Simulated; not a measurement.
# In2ZnTe4, a composed functional: a self-consistent calculation at fixed positions

Program: an electronic-structure code (development build), plane waves with its own PAW datasets. The cell is strained, with displaced atoms. It was generated, and needn't be a real material.

## Input

Lengths are in Å, energies in eV and positions fractional. Keys for the starting density, mixing and convergence are left out.

```yaml
crystal:
  lattice:
    - [0.004159, 5.874303, 0.031548]
    - [6.087467, 0.004159, -0.000349]
    - [3.046162, 2.907693, -5.997495]
  atoms:
    - { symbol: In, position: [0.518026, 0.499423, 0.996966] }
    - { symbol: In, position: [0.74564, 0.241631, 0.510456] }
    - { symbol: Zn, position: [0.994955, 0.001597, 0.996533] }
    - { symbol: Te, position: [0.359238, 0.380039, 0.747128] }
    - { symbol: Te, position: [0.618119, 0.128158, 0.250694] }
    - { symbol: Te, position: [0.884561, 0.882936, 0.745] }
    - { symbol: Te, position: [0.121764, 0.624259, 0.250331] }
kpoints:
  mp_grid: { grid: [4, 4, 3], shift: [0.0, 0.0, 0.0] }
magnetization:
  spin_polarized: false
scf:
  occupations: { method: fermi_dirac }
  lower_state_search: "off"
hamiltonian:
  pseudopotentials: { kind: paw }
  xc: { exchange: r2scan, correlation: pbe }
basis:
  ecutwfc: 500
```

## Result

- Free energy: -42527.8762 eV per cell, -6075.4109 eV per atom (its zero depends on the PAW datasets)
- Energy extrapolated to zero smearing: -42527.8762 eV per cell
- Valence electrons: 102
- k-points at the start of the run: 26
- Spin: not polarised

Electrons near each atom are the smooth valence density's integral over a sphere (radii in Å: In 1.40, Zn 1.40, Te 1.40). The spheres may overlap, only waves up to 11 Å⁻¹ are summed, and the values aren't ionic charges.

| Atom | Electrons |
|---|---|
| In 1 | 11.70 |
| In 2 | 11.72 |
| Zn 3 | 11.35 |
| Te 4 | 14.29 |
| Te 5 | 14.36 |
| Te 6 | 14.37 |
| Te 7 | 14.29 |

Long-wave Fourier components of the smooth valence density, as its integral over the cell times exp(-iG·r), in electrons:

| h k l | d, Å | Re | Im |
|---|---|---|---|
| 0 0 1 | 6.013 | 9.96 | 1.11 |
| 0 1 1 | 5.431 | -0.14 | 10.7 |
| 0 1 0 | 5.431 | 0.38 | -11.1 |
| 1 0 0 | 5.300 | 1.01 | 10.2 |
| 1 0 1 | 5.256 | 0.66 | -7.28 |
| 1 1 1 | 4.230 | 9.63 | -0.15 |
| 1 -1 0 | 4.224 | 9.46 | 0.02 |
| 1 1 0 | 3.472 | 25.9 | 42.2 |
| 1 -1 -1 | 3.469 | 27.5 | -42.9 |
| 1 1 2 | 3.447 | 26.8 | -42.5 |
| 1 -1 1 | 3.444 | 23.2 | 41.0 |
| 0 1 2 | 3.348 | 0.31 | -7.95 |
| 0 1 -1 | 3.348 | -0.33 | 7.47 |
| 1 0 -1 | 3.328 | 0.48 | -8.26 |

This state isn't known to be the ground state.
